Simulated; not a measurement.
# Na2O2Ni, r2SCAN: a self-consistent calculation at fixed positions

Program: an electronic-structure code (development build), plane waves with its own PAW datasets. The cell is a known structure type with other elements put in, at an estimated volume. It was generated, and needn't be a real material.

## Input

Lengths are in Å, energies in eV and positions fractional. Keys for the starting density, mixing and convergence are left out.

```yaml
crystal:
  lattice:
    - [0.0, 3.052925, 0.0]
    - [4.487869, 0.0, 0.0]
    - [2.243934, 1.526463, -4.692441]
  atoms:
    - { symbol: Na, position: [0.32, 0.32, 0.36] }
    - { symbol: Na, position: [0.68, 0.68, 0.64] }
    - { symbol: O, position: [0.36, 0.86, 0.28] }
    - { symbol: O, position: [0.64, 0.14, 0.72] }
    - { symbol: Ni, position: [0.0, 0.0, 0.0] }
kpoints:
  mp_grid: { grid: [6, 5, 4], shift: [0.0, 0.5, 0.0] }
magnetization:
  spin_polarized: false
scf:
  occupations: { method: gaussian, width: 0.0138 }
  lower_state_search: "off"
hamiltonian:
  pseudopotentials: { kind: paw }
  xc: r2scan
basis:
  ecutwfc: 500
```

## Result

- Free energy: -9960.9034 eV per cell, -1992.1807 eV per atom (its zero depends on the PAW datasets)
- Energy extrapolated to zero smearing: -9960.9034 eV per cell
- Valence electrons: 48
- k-points at the start of the run: 62
- Spin: not polarised

Electrons near each atom are the smooth valence density's integral over a sphere (radii in Å: Na 1.40, O 0.95, Ni 1.38). The spheres may overlap, only waves up to 11 Å⁻¹ are summed, and the values aren't ionic charges.

| Atom | Electrons |
|---|---|
| Na 1 | 8.57 |
| Na 2 | 8.57 |
| O 3 | 5.65 |
| O 4 | 5.65 |
| Ni 5 | 17.76 |

Long-wave Fourier components of the smooth valence density, as its integral over the cell times exp(-iG·r), in electrons:

| h k l | d, Å | Re | Im |
|---|---|---|---|
| 0 0 1 | 4.692 | 3.81 | 0.00 |
| 0 1 0 | 4.049 | 15.6 | 0.00 |
| 0 1 1 | 4.049 | 15.6 | 0.00 |
| 1 0 1 | 2.903 | 2.07 | 0.00 |
| 1 0 0 | 2.903 | 2.07 | 0.00 |
| 0 1 2 | 2.566 | 17.5 | 0.00 |
| 0 1 -1 | 2.566 | 17.5 | 0.00 |
| 1 1 1 | 2.524 | 16.8 | 0.00 |
| 1 -1 0 | 2.524 | 16.8 | 0.00 |
| 0 0 2 | 2.346 | 2.85 | 0.00 |
| 0 2 1 | 2.244 | 29.6 | 0.00 |
| 1 1 0 | 2.223 | 5.42 | 0.00 |
| 1 1 2 | 2.223 | 5.42 | 0.00 |
| 1 -1 1 | 2.223 | 5.42 | 0.00 |

This state isn't known to be the ground state.
